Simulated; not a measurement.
# SeRb2Br6, r2SCAN: a self-consistent calculation at fixed positions

Program: an electronic-structure code (development build), plane waves with its own PAW datasets. The cell is a known structure type with other elements put in, at an estimated volume. It was generated, and needn't be a real material.

## Input

Lengths are in Å, energies in eV and positions fractional. Keys for the starting density, mixing and convergence are left out.

```yaml
crystal:
  lattice:
    - [0.0, 5.302818, 5.302818]
    - [5.302818, 0.0, 5.302818]
    - [5.302818, 5.302818, 0.0]
  atoms:
    - { symbol: Se, position: [0.0, 0.0, 0.0] }
    - { symbol: Rb, position: [0.25, 0.25, 0.25] }
    - { symbol: Rb, position: [0.75, 0.75, 0.75] }
    - { symbol: Br, position: [0.765, 0.235, 0.235] }
    - { symbol: Br, position: [0.235, 0.765, 0.235] }
    - { symbol: Br, position: [0.235, 0.765, 0.765] }
    - { symbol: Br, position: [0.765, 0.235, 0.765] }
    - { symbol: Br, position: [0.235, 0.235, 0.765] }
    - { symbol: Br, position: [0.765, 0.765, 0.235] }
kpoints:
  mp_grid: { grid: [3, 3, 3], shift: [0.0, 0.0, 0.0] }
magnetization:
  spin_polarized: false
scf:
  occupations: { method: fermi_dirac }
  lower_state_search: "off"
hamiltonian:
  pseudopotentials: { kind: paw }
  xc: r2scan
basis:
  ecutwfc: 500
```

## Result

- Free energy: -28800.4417 eV per cell, -3200.0491 eV per atom (its zero depends on the PAW datasets)
- Energy extrapolated to zero smearing: -28800.4417 eV per cell
- Valence electrons: 76
- k-points at the start of the run: 4
- Spin: not polarised

Electrons near each atom are the smooth valence density's integral over a sphere (radii in Å: Se 1.40, Rb 1.40, Br 1.40). The spheres may overlap, only waves up to 11 Å⁻¹ are summed, and the values aren't ionic charges.

| Atom | Electrons |
|---|---|
| Se 1 | 14.97 |
| Rb 2 | 7.44 |
| Rb 3 | 7.44 |
| Br 4 | 6.10 |
| Br 5 | 6.10 |
| Br 6 | 6.10 |
| Br 7 | 6.10 |
| Br 8 | 6.10 |
| Br 9 | 6.10 |

Long-wave Fourier components of the smooth valence density, as its integral over the cell times exp(-iG·r), in electrons:

| h k l | d, Å | Re | Im |
|---|---|---|---|
| 0 0 1 | 6.123 | 17.4 | 0.00 |
| 0 1 0 | 6.123 | 17.4 | 0.00 |
| 1 0 0 | 6.123 | 17.4 | 0.00 |
| 1 1 1 | 6.123 | 17.4 | 0.00 |
| 0 1 1 | 5.303 | 11.1 | 0.00 |
| 1 0 1 | 5.303 | 11.1 | 0.00 |
| 1 1 0 | 5.303 | 11.1 | 0.00 |
| 0 1 -1 | 3.750 | 14.7 | 0.00 |
| 1 0 -1 | 3.750 | 14.7 | 0.00 |
| 1 1 2 | 3.750 | 14.7 | 0.00 |
| 1 2 1 | 3.750 | 14.7 | 0.00 |
| 1 -1 0 | 3.750 | 14.7 | 0.00 |
| 2 1 1 | 3.750 | 14.7 | 0.00 |
| 0 1 2 | 3.198 | 10.5 | 0.00 |

This state isn't known to be the ground state.
